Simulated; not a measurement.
# V2Cu2O6, PBE +U: a self-consistent calculation at fixed positions

Program: an electronic-structure code (development build), plane waves with its own PAW datasets. The cell is a known structure type with other elements put in, at an estimated volume. It was generated, and needn't be a real material.

## Input

Lengths are in Å, energies in eV and positions fractional. Keys for the starting density, mixing and convergence are left out.

```yaml
crystal:
  lattice:
    - [0.0, -2.7746898, 4.04809104]
    - [2.29079778, -1.56560982, -4.04809104]
    - [2.96630798, 1.56560982, 4.04809104]
  atoms:
    - { symbol: V, position: [0.6383, 0.3617, 0.0851] }
    - { symbol: V, position: [0.3617, 0.6383, 0.9149] }
    - { symbol: Cu, position: [0.8488, 0.1512, 0.4536] }
    - { symbol: Cu, position: [0.1512, 0.8488, 0.5464] }
    - { symbol: O, position: [0.04, 0.557, 0.744] }
    - { symbol: O, position: [0.443, 0.227, 0.744] }
    - { symbol: O, position: [0.773, 0.96, 0.744] }
    - { symbol: O, position: [0.96, 0.443, 0.256] }
    - { symbol: O, position: [0.557, 0.773, 0.256] }
    - { symbol: O, position: [0.227, 0.04, 0.256] }
kpoints:
  mp_grid: { grid: [5, 5, 4], shift: [0.5, 0.5, 0.0] }
magnetization:
  spin_polarized: true
scf:
  occupations: { method: fermi_dirac, width: 0.0437 }
hamiltonian:
  pseudopotentials: { kind: paw }
  xc: pbe
  hubbard:
    projectors: all-electron-ortho-atomic
    sites:
      - { species: Cu, l: d, u: 6.92, j: 0.58 }
      - { species: V, l: d, u: 1.88, j: 0.65 }
basis:
  ecutwfc: 420
```

## Result

- Free energy: -22472.7975 eV per cell, -2247.2797 eV per atom (its zero depends on the PAW datasets)
- Energy extrapolated to zero smearing: -22472.7860 eV per cell
- Valence electrons: 100
- k-points at the start of the run: 51 (the crystal's symmetry wasn't imposed)
- Spin: collinear
- Total spin moment of the cell: about 0.0 μB

Electrons near each atom are the smooth valence density's integral over a sphere (radii in Å: V 1.40, Cu 1.40, O 0.95). The spheres may overlap, only waves up to 11 Å⁻¹ are summed, and the values aren't ionic charges. The spin moments are the program's own, from other spheres that don't overlap.

| Atom | Electrons | Spin moment, μB |
|---|---|---|
| V 1 | 12.76 | 1.03 |
| V 2 | 12.76 | 1.03 |
| Cu 3 | 20.02 | -0.67 |
| Cu 4 | 20.02 | -0.67 |
| O 5 | 5.74 | -0.21 |
| O 6 | 5.74 | -0.21 |
| O 7 | 5.74 | -0.22 |
| O 8 | 5.74 | -0.21 |
| O 9 | 5.74 | -0.21 |
| O 10 | 5.74 | -0.22 |

Long-wave Fourier components of the smooth valence density, as its integral over the cell times exp(-iG·r), in electrons:

| h k l | d, Å | Re | Im |
|---|---|---|---|
| 0 0 1 | 4.428 | -15.2 | 0.00 |
| 1 0 0 | 4.048 | 7.96 | 0.00 |
| 0 1 0 | 4.048 | 7.96 | 0.00 |
| 1 -1 1 | 4.048 | 7.97 | 0.00 |
| 0 1 -1 | 3.580 | -16.9 | 0.00 |
| 1 0 1 | 3.580 | -16.9 | 0.00 |
| 1 -1 0 | 3.580 | -16.9 | 0.00 |
| 1 0 -1 | 2.617 | -32.3 | 0.00 |
| 0 1 1 | 2.617 | -32.3 | 0.00 |
| 1 -1 2 | 2.617 | -32.3 | 0.00 |
| 1 1 0 | 2.454 | 29.3 | 0.00 |
| 2 -1 1 | 2.454 | 29.3 | 0.00 |
| 1 -2 1 | 2.454 | 29.3 | 0.00 |
| 0 1 -2 | 2.253 | 4.61 | 0.00 |

This state isn't known to be the ground state.
